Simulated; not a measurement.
# VK3O8C, PBE: a self-consistent calculation at fixed positions

Program: an electronic-structure code (development build), plane waves with its own PAW datasets. The cell is disordered. It was generated, and needn't be a real material.

## Input

Lengths are in Å, energies in eV and positions fractional. Keys for the starting density, mixing and convergence are left out.

```yaml
crystal:
  lattice:
    - [6.535001, -0.234348, 0.51666]
    - [-0.62012, 5.724765, 0.749281]
    - [0.645708, -0.320863, 6.013179]
  atoms:
    - { symbol: V, position: [0.968467, 0.495782, 0.214556] }
    - { symbol: K, position: [0.331172, 0.523049, 0.606823] }
    - { symbol: K, position: [0.171817, 0.018343, 0.318239] }
    - { symbol: K, position: [0.746195, 0.87643, 0.811384] }
    - { symbol: O, position: [0.918946, 0.469255, 0.829936] }
    - { symbol: O, position: [0.564372, 0.193435, 0.072197] }
    - { symbol: O, position: [0.350952, 0.124517, 0.869661] }
    - { symbol: O, position: [0.343656, 0.592088, 0.050696] }
    - { symbol: O, position: [0.741774, 0.455029, 0.605193] }
    - { symbol: O, position: [0.659311, 0.688268, 0.254086] }
    - { symbol: O, position: [0.615006, 0.296008, 0.34178] }
    - { symbol: O, position: [0.474713, 0.082836, 0.578094] }
    - { symbol: C, position: [0.047773, 0.210104, 0.932512] }
kpoints:
  mp_grid: { grid: [3, 3, 3], shift: [0.5, 0.5, 0.0] }
magnetization:
  spin_polarized: false
scf:
  occupations: { method: fermi_dirac }
  lower_state_search: "off"
hamiltonian:
  pseudopotentials: { kind: paw }
  xc: pbe
basis:
  ecutwfc: 420
```

## Result

- Free energy: -12289.1473 eV per cell, -945.3190 eV per atom (its zero depends on the PAW datasets)
- Energy extrapolated to zero smearing: -12288.9605 eV per cell
- Valence electrons: 92
- k-points at the start of the run: 14
- Spin: not polarised

Electrons near each atom are the smooth valence density's integral over a sphere (radii in Å: V 1.40, K 1.40, O 0.95, C 1.06). The spheres may overlap, only waves up to 11 Å⁻¹ are summed, and the values aren't ionic charges.

| Atom | Electrons |
|---|---|
| V 1 | 11.45 |
| K 2 | 7.88 |
| K 3 | 7.85 |
| K 4 | 7.86 |
| O 5 | 5.32 |
| O 6 | 5.22 |
| O 7 | 5.24 |
| O 8 | 5.27 |
| O 9 | 5.26 |
| O 10 | 5.26 |
| O 11 | 5.24 |
| O 12 | 5.28 |
| C 13 | 3.08 |

Long-wave Fourier components of the smooth valence density, as its integral over the cell times exp(-iG·r), in electrons:

| h k l | d, Å | Re | Im |
|---|---|---|---|
| 1 0 0 | 6.375 | -5.97 | 4.52 |
| 0 0 1 | 5.925 | 4.08 | -4.10 |
| 0 1 0 | 5.732 | -13.5 | -9.59 |
| 1 0 1 | 4.842 | 5.47 | -5.62 |
| 1 -1 0 | 4.611 | -7.73 | -10.8 |
| 0 1 1 | 4.322 | 1.46 | 5.44 |
| 1 1 0 | 3.983 | -13.5 | -3.00 |
| 1 0 -1 | 3.968 | 6.24 | 4.18 |
| 0 1 -1 | 3.944 | 0.14 | -5.36 |
| 1 -1 1 | 3.767 | -9.84 | 11.3 |
| 1 1 1 | 3.634 | -13.7 | -2.47 |
| 1 -1 -1 | 3.523 | 5.76 | 3.64 |
| 2 0 0 | 3.188 | -0.68 | 3.49 |
| 2 0 1 | 3.071 | -11.4 | -4.58 |

This state isn't known to be the ground state.
